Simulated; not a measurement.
# S2SbCo2, r2SCAN: a self-consistent calculation at fixed positions

Program: an electronic-structure code (development build), plane waves with its own PAW datasets. The cell is a known structure type with other elements put in, then strained and with its atoms displaced. It was generated, and needn't be a real material.

## Input

Lengths are in Å, energies in eV and positions fractional. Keys for the starting density, mixing and convergence are left out.

```yaml
crystal:
  lattice:
    - [-0.003215, 3.701817, 0.002557]
    - [3.711367, -0.003215, -0.001345]
    - [1.856406, 1.844873, -6.424946]
  atoms:
    - { symbol: S, position: [0.345465, 0.339103, 0.303079] }
    - { symbol: S, position: [0.650931, 0.646494, 0.699891] }
    - { symbol: Sb, position: [0.004664, 0.993796, 0.99798] }
    - { symbol: Co, position: [0.755554, 0.255943, 0.499785] }
    - { symbol: Co, position: [0.244838, 0.741783, 0.501088] }
kpoints:
  mp_grid: { grid: [5, 5, 3], shift: [0.0, 0.0, 0.0] }
magnetization:
  spin_polarized: false
scf:
  occupations: { method: fermi_dirac }
  lower_state_search: "off"
hamiltonian:
  pseudopotentials: { kind: paw }
  xc: r2scan
basis:
  ecutwfc: 500
```

## Result

- Free energy: -18573.2478 eV per cell, -3714.6496 eV per atom (its zero depends on the PAW datasets)
- Energy extrapolated to zero smearing: -18573.1590 eV per cell
- Valence electrons: 61
- k-points at the start of the run: 38
- Spin: not polarised

Electrons near each atom are the smooth valence density's integral over a sphere (radii in Å: S 1.32, Sb 1.40, Co 1.39). The spheres may overlap, only waves up to 11 Å⁻¹ are summed, and the values aren't ionic charges.

| Atom | Electrons |
|---|---|
| S 1 | 5.54 |
| S 2 | 5.53 |
| Sb 3 | 12.79 |
| Co 4 | 17.12 |
| Co 5 | 17.11 |

Long-wave Fourier components of the smooth valence density, as its integral over the cell times exp(-iG·r), in electrons:

| h k l | d, Å | Re | Im |
|---|---|---|---|
| 0 0 1 | 6.426 | -21.7 | 0.28 |
| 0 1 1 | 3.566 | 7.09 | 0.38 |
| 0 1 0 | 3.565 | 4.97 | 0.21 |
| 1 0 0 | 3.558 | 7.08 | -0.34 |
| 1 0 1 | 3.556 | 5.21 | -0.17 |
| 0 0 2 | 3.213 | 30.8 | 0.18 |
| 0 1 2 | 2.806 | 11.7 | 0.65 |
| 0 1 -1 | 2.804 | 13.8 | 0.47 |
| 1 0 -1 | 2.803 | 11.7 | -0.26 |
| 1 0 2 | 2.799 | 13.2 | -0.07 |
| 1 -1 0 | 2.623 | -11.7 | -0.47 |
| 1 1 1 | 2.619 | -11.6 | 0.29 |
| 1 -1 -1 | 2.430 | 28.5 | -0.68 |
| 1 -1 1 | 2.427 | 28.4 | -0.60 |

This state isn't known to be the ground state.
